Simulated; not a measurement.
# Cs2InAgCl6, PBE: a self-consistent calculation at fixed positions

Program: an electronic-structure code (development build), plane waves with its own PAW datasets. The cell matches entry 1546186 of the Crystallography Open Database, at 1.002 times its volume per atom.

## Input

Lengths are in Å, energies in eV and positions fractional. Keys for the starting density, mixing and convergence are left out.

```yaml
crystal:
  lattice:
    - [0.0, 5.23725785, 5.23725785]
    - [5.23725785, 0.0, 5.23725785]
    - [5.23725785, 5.23725785, 0.0]
  atoms:
    - { symbol: Cs, position: [0.25, 0.25, 0.25] }
    - { symbol: Cs, position: [0.75, 0.75, 0.75] }
    - { symbol: In, position: [0.0, 0.0, 0.0] }
    - { symbol: Ag, position: [0.5, 0.5, 0.5] }
    - { symbol: Cl, position: [0.76021, 0.23979, 0.23979] }
    - { symbol: Cl, position: [0.23979, 0.76021, 0.23979] }
    - { symbol: Cl, position: [0.23979, 0.76021, 0.76021] }
    - { symbol: Cl, position: [0.76021, 0.23979, 0.76021] }
    - { symbol: Cl, position: [0.23979, 0.23979, 0.76021] }
    - { symbol: Cl, position: [0.76021, 0.76021, 0.23979] }
kpoints:
  mp_grid: { grid: [3, 3, 3], shift: [0.0, 0.0, 0.0] }
magnetization:
  spin_polarized: true
scf:
  occupations: { method: fermi_dirac }
hamiltonian:
  pseudopotentials: { kind: paw }
  xc: pbe
basis:
  ecutwfc: 420
```

## Result

- Free energy: -31020.7461 eV per cell, -3102.0746 eV per atom (its zero depends on the PAW datasets)
- Energy extrapolated to zero smearing: -31020.7457 eV per cell
- Valence electrons: 92
- k-points at the start of the run: 4
- Spin: collinear, with every site's spin moment under 0.01 μB

Electrons near each atom are the smooth valence density's integral over a sphere (radii in Å: Cs 1.40, In 1.40, Ag 1.40, Cl 1.28). The spheres may overlap, only waves up to 11 Å⁻¹ are summed, and the values aren't ionic charges.

| Atom | Electrons |
|---|---|
| Cs 1 | 6.68 |
| Cs 2 | 6.68 |
| In 3 | 11.42 |
| Ag 4 | 17.85 |
| Cl 5 | 6.24 |
| Cl 6 | 6.24 |
| Cl 7 | 6.24 |
| Cl 8 | 6.24 |
| Cl 9 | 6.24 |
| Cl 10 | 6.24 |

Long-wave Fourier components of the smooth valence density, as its integral over the cell times exp(-iG·r), in electrons:

| h k l | d, Å | Re | Im |
|---|---|---|---|
| 0 0 1 | 6.048 | -3.70 | 0.00 |
| 0 1 0 | 6.048 | -3.70 | 0.00 |
| 1 0 0 | 6.048 | -3.70 | 0.00 |
| 1 1 1 | 6.048 | -3.70 | 0.00 |
| 0 1 1 | 5.237 | 26.1 | 0.00 |
| 1 0 1 | 5.237 | 26.1 | 0.00 |
| 1 1 0 | 5.237 | 26.1 | 0.00 |
| 1 2 1 | 3.703 | 22.6 | 0.00 |
| 2 1 1 | 3.703 | 22.6 | 0.00 |
| 0 1 -1 | 3.703 | 22.6 | 0.00 |
| 1 0 -1 | 3.703 | 22.6 | 0.00 |
| 1 1 2 | 3.703 | 22.6 | 0.00 |
| 1 -1 0 | 3.703 | 22.6 | 0.00 |
| 0 1 2 | 3.158 | -5.81 | 0.00 |

This state isn't known to be the ground state.
